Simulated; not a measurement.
# Ta2F6Tl2Sb2, r2SCAN: a self-consistent calculation at fixed positions

Program: an electronic-structure code (development build), plane waves with its own PAW datasets. The cell is a known structure type with other elements put in, then strained and with its atoms displaced. It was generated, and needn't be a real material.

## Input

Lengths are in Å, energies in eV and positions fractional. Keys for the starting density, mixing and convergence are left out.

```yaml
crystal:
  lattice:
    - [7.055648, -0.079749, 0.035907]
    - [-1.006069, 3.962785, -0.072813]
    - [-2.716378, -2.298647, 7.482952]
  atoms:
    - { symbol: Ta, position: [0.775992, 0.43638, 0.072733] }
    - { symbol: Ta, position: [0.23404, 0.570059, 0.932602] }
    - { symbol: F, position: [0.437232, 0.396279, 0.315309] }
    - { symbol: F, position: [0.570373, 0.596746, 0.679466] }
    - { symbol: Tl, position: [0.688127, 0.011111, 0.347498] }
    - { symbol: Tl, position: [0.312102, 0.981178, 0.655247] }
    - { symbol: Sb, position: [0.160829, 0.305932, 0.211] }
    - { symbol: Sb, position: [0.83655, 0.696988, 0.790928] }
    - { symbol: F, position: [0.122771, 0.303744, 0.415689] }
    - { symbol: F, position: [0.869488, 0.687612, 0.587345] }
    - { symbol: F, position: [0.23815, 0.772708, 0.299789] }
    - { symbol: F, position: [0.760621, 0.235948, 0.695202] }
kpoints:
  mp_grid: { grid: [3, 5, 3], shift: [0.0, 0.0, 0.0] }
magnetization:
  spin_polarized: false
scf:
  occupations: { method: fermi_dirac, width: 0.054 }
  lower_state_search: "off"
hamiltonian:
  pseudopotentials: { kind: paw }
  xc: r2scan
basis:
  ecutwfc: 500
```

## Result

- Free energy: -60648.4014 eV per cell, -5054.0335 eV per atom (its zero depends on the PAW datasets)
- Energy extrapolated to zero smearing: -60648.3587 eV per cell
- Valence electrons: 124
- k-points at the start of the run: 23
- Spin: not polarised

Electrons near each atom are the smooth valence density's integral over a sphere (radii in Å: Ta 1.40, F 0.96, Tl 1.40, Sb 1.40). The spheres may overlap, only waves up to 11 Å⁻¹ are summed, and the values aren't ionic charges.

| Atom | Electrons |
|---|---|
| Ta 1 | 10.88 |
| Ta 2 | 10.85 |
| F 3 | 6.90 |
| F 4 | 6.96 |
| Tl 5 | 11.20 |
| Tl 6 | 11.20 |
| Sb 7 | 14.65 |
| Sb 8 | 15.01 |
| F 9 | 6.86 |
| F 10 | 6.89 |
| F 11 | 6.91 |
| F 12 | 6.93 |

Long-wave Fourier components of the smooth valence density, as its integral over the cell times exp(-iG·r), in electrons:

| h k l | d, Å | Re | Im |
|---|---|---|---|
| 0 0 1 | 7.456 | -7.00 | -0.31 |
| 1 0 0 | 6.268 | 6.22 | 0.56 |
| 1 0 -1 | 6.133 | 24.9 | -0.29 |
| 1 0 1 | 4.072 | -11.4 | -1.05 |
| 1 0 -2 | 3.962 | -2.84 | 0.12 |
| 0 1 -1 | 3.875 | 6.46 | 0.61 |
| 1 -1 0 | 3.867 | 1.42 | -0.40 |
| 0 1 0 | 3.753 | -17.4 | 0.38 |
| 0 0 2 | 3.728 | -24.8 | -0.71 |
| 1 -1 1 | 3.550 | 17.4 | 0.30 |
| 2 0 -1 | 3.408 | 15.7 | 2.16 |
| 1 -1 -1 | 3.326 | -26.4 | 0.02 |
| 0 1 -2 | 3.191 | -0.70 | -1.16 |
| 2 0 0 | 3.134 | -35.0 | 0.26 |

This state isn't known to be the ground state.
